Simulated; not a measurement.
# CuO6TeBa2, a composed functional: a self-consistent calculation at fixed positions

Program: an electronic-structure code (development build), plane waves with its own PAW datasets. The cell is a slab in vacuum. It was generated, and needn't be a real material.

## Input

Lengths are in Å, energies in eV and positions fractional. Keys for the starting density, mixing and convergence are left out.

```yaml
crystal:
  lattice:
    - [5.708865, 0.0, 0.0]
    - [2.702453, -5.300743, 0.0]
    - [0.0, 0.0, 15.450567]
  atoms:
    - { symbol: Cu, position: [0.750735, 0.649125, 0.258073] }
    - { symbol: O, position: [0.217604, 0.194547, 0.036602] }
    - { symbol: O, position: [0.058392, 0.506812, 0.192138] }
    - { symbol: O, position: [0.543973, 0.502989, 0.183721] }
    - { symbol: O, position: [0.689916, 0.184419, 0.034914] }
    - { symbol: Te, position: [0.389161, 0.372445, 0.116769] }
    - { symbol: O, position: [0.260486, 0.629589, 0.048247] }
    - { symbol: O, position: [0.535326, 0.048919, 0.18251] }
    - { symbol: Ba, position: [0.713679, 0.715324, 0.04383] }
    - { symbol: Ba, position: [0.054474, 0.008399, 0.189154] }
kpoints:
  mp_grid: { grid: [4, 4, 1], shift: [0.0, 0.5, 0.0] }
magnetization:
  spin_polarized: false
scf:
  occupations: { method: fermi_dirac }
  lower_state_search: "off"
hamiltonian:
  pseudopotentials: { kind: paw }
  xc: { exchange: { rpw86: 0.73, rpbe: 0.27 }, correlation: pbe }
basis:
  ecutwfc: 420
```

## Result

- Free energy: -29083.2956 eV per cell, -2908.3296 eV per atom (its zero depends on the PAW datasets)
- Energy extrapolated to zero smearing: -29083.1952 eV per cell
- Valence electrons: 91
- k-points at the start of the run: 8
- Spin: not polarised

Electrons near each atom are the smooth valence density's integral over a sphere (radii in Å: Cu 1.40, O 0.95, Te 1.40, Ba 1.40). The spheres may overlap, only waves up to 11 Å⁻¹ are summed, and the values aren't ionic charges.

| Atom | Electrons |
|---|---|
| Cu 1 | 18.44 |
| O 2 | 5.47 |
| O 3 | 5.68 |
| O 4 | 5.86 |
| O 5 | 5.56 |
| Te 6 | 15.66 |
| O 7 | 5.85 |
| O 8 | 5.64 |
| Ba 9 | 7.34 |
| Ba 10 | 7.32 |

Long-wave Fourier components of the smooth valence density, as its integral over the cell times exp(-iG·r), in electrons:

| h k l | d, Å | Re | Im |
|---|---|---|---|
| 0 0 1 | 15.451 | 47.7 | -61.4 |
| 0 0 2 | 7.725 | -12.2 | -43.4 |
| 0 1 0 | 5.301 | -19.4 | 2.95 |
| 0 0 3 | 5.150 | -9.80 | -0.72 |
| 1 0 0 | 5.086 | -11.8 | 7.92 |
| 0 1 1 | 5.014 | 0.33 | 7.73 |
| 0 1 -1 | 5.014 | -13.2 | -24.3 |
| 1 1 0 | 4.966 | -13.8 | 5.34 |
| 1 0 1 | 4.831 | 0.33 | -0.37 |
| 1 0 -1 | 4.831 | -20.1 | -13.3 |
| 1 1 1 | 4.728 | -0.31 | 24.2 |
| 1 1 -1 | 4.728 | 0.14 | -0.87 |
| 0 1 2 | 4.371 | -1.33 | -6.23 |
| 0 1 -2 | 4.371 | 18.4 | -21.8 |

This state isn't known to be the ground state.
